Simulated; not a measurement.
# Fe2C2O6, BLYP: a self-consistent calculation at fixed positions

Program: an electronic-structure code (development build), plane waves with its own PAW datasets. The cell matches entry 9014367 of the Crystallography Open Database, at 0.964 times its volume per atom.

## Input

Lengths are in Å, energies in eV and positions fractional. Keys for the starting density, mixing and convergence are left out.

```yaml
crystal:
  lattice:
    - [2.14641511, 1.23923347, 4.12175706]
    - [-2.14641511, 1.23923347, 4.12175706]
    - [0.0, -2.47846694, 4.12175706]
  atoms:
    - { symbol: Fe, position: [0.0, 0.0, 0.0] }
    - { symbol: Fe, position: [0.5, 0.5, 0.5] }
    - { symbol: C, position: [0.25, 0.25, 0.25] }
    - { symbol: C, position: [0.75, 0.75, 0.75] }
    - { symbol: O, position: [0.5404, 0.9596, 0.25] }
    - { symbol: O, position: [0.25, 0.5404, 0.9596] }
    - { symbol: O, position: [0.9596, 0.25, 0.5404] }
    - { symbol: O, position: [0.4596, 0.0404, 0.75] }
    - { symbol: O, position: [0.75, 0.4596, 0.0404] }
    - { symbol: O, position: [0.0404, 0.75, 0.4596] }
kpoints:
  mp_grid: { grid: [5, 5, 5], shift: [0.0, 0.0, 0.0] }
magnetization:
  spin_polarized: false
scf:
  occupations: { method: fermi_dirac }
  lower_state_search: "off"
hamiltonian:
  pseudopotentials: { kind: paw }
  xc: blyp
basis:
  ecutwfc: 420
```

## Result

- Free energy: -12887.9038 eV per cell, -1288.7904 eV per atom (its zero depends on the PAW datasets)
- Energy extrapolated to zero smearing: -12887.9020 eV per cell
- Valence electrons: 76
- k-points at the start of the run: 19
- Spin: not polarised

Electrons near each atom are the smooth valence density's integral over a sphere (radii in Å: Fe 1.40, C 1.06, O 0.95). The spheres may overlap, only waves up to 11 Å⁻¹ are summed, and the values aren't ionic charges.

| Atom | Electrons |
|---|---|
| Fe 1 | 17.92 |
| Fe 2 | 17.92 |
| C 3 | 6.54 |
| C 4 | 6.54 |
| O 5 | 6.21 |
| O 6 | 6.21 |
| O 7 | 6.21 |
| O 8 | 6.21 |
| O 9 | 6.21 |
| O 10 | 6.21 |

Long-wave Fourier components of the smooth valence density, as its integral over the cell times exp(-iG·r), in electrons:

| h k l | d, Å | Re | Im |
|---|---|---|---|
| 1 0 1 | 3.186 | 14.7 | 0.00 |
| 1 1 0 | 3.186 | 14.7 | 0.00 |
| 0 1 1 | 3.186 | 14.7 | 0.00 |
| 1 2 1 | 2.377 | 26.5 | 0.00 |
| 2 1 1 | 2.377 | 26.5 | 0.00 |
| 1 1 2 | 2.377 | 26.5 | 0.00 |
| 0 1 -1 | 2.146 | 11.5 | 0.00 |
| 1 0 -1 | 2.146 | 11.5 | 0.00 |
| 1 -1 0 | 2.146 | 11.5 | 0.00 |
| 2 2 2 | 2.061 | -4.11 | 0.00 |
| 2 0 1 | 1.904 | -13.9 | 0.00 |
| 2 1 0 | 1.904 | 13.9 | 0.00 |
| 1 2 0 | 1.904 | -13.9 | 0.00 |
| 0 1 2 | 1.904 | -13.9 | 0.00 |

This state isn't known to be the ground state.
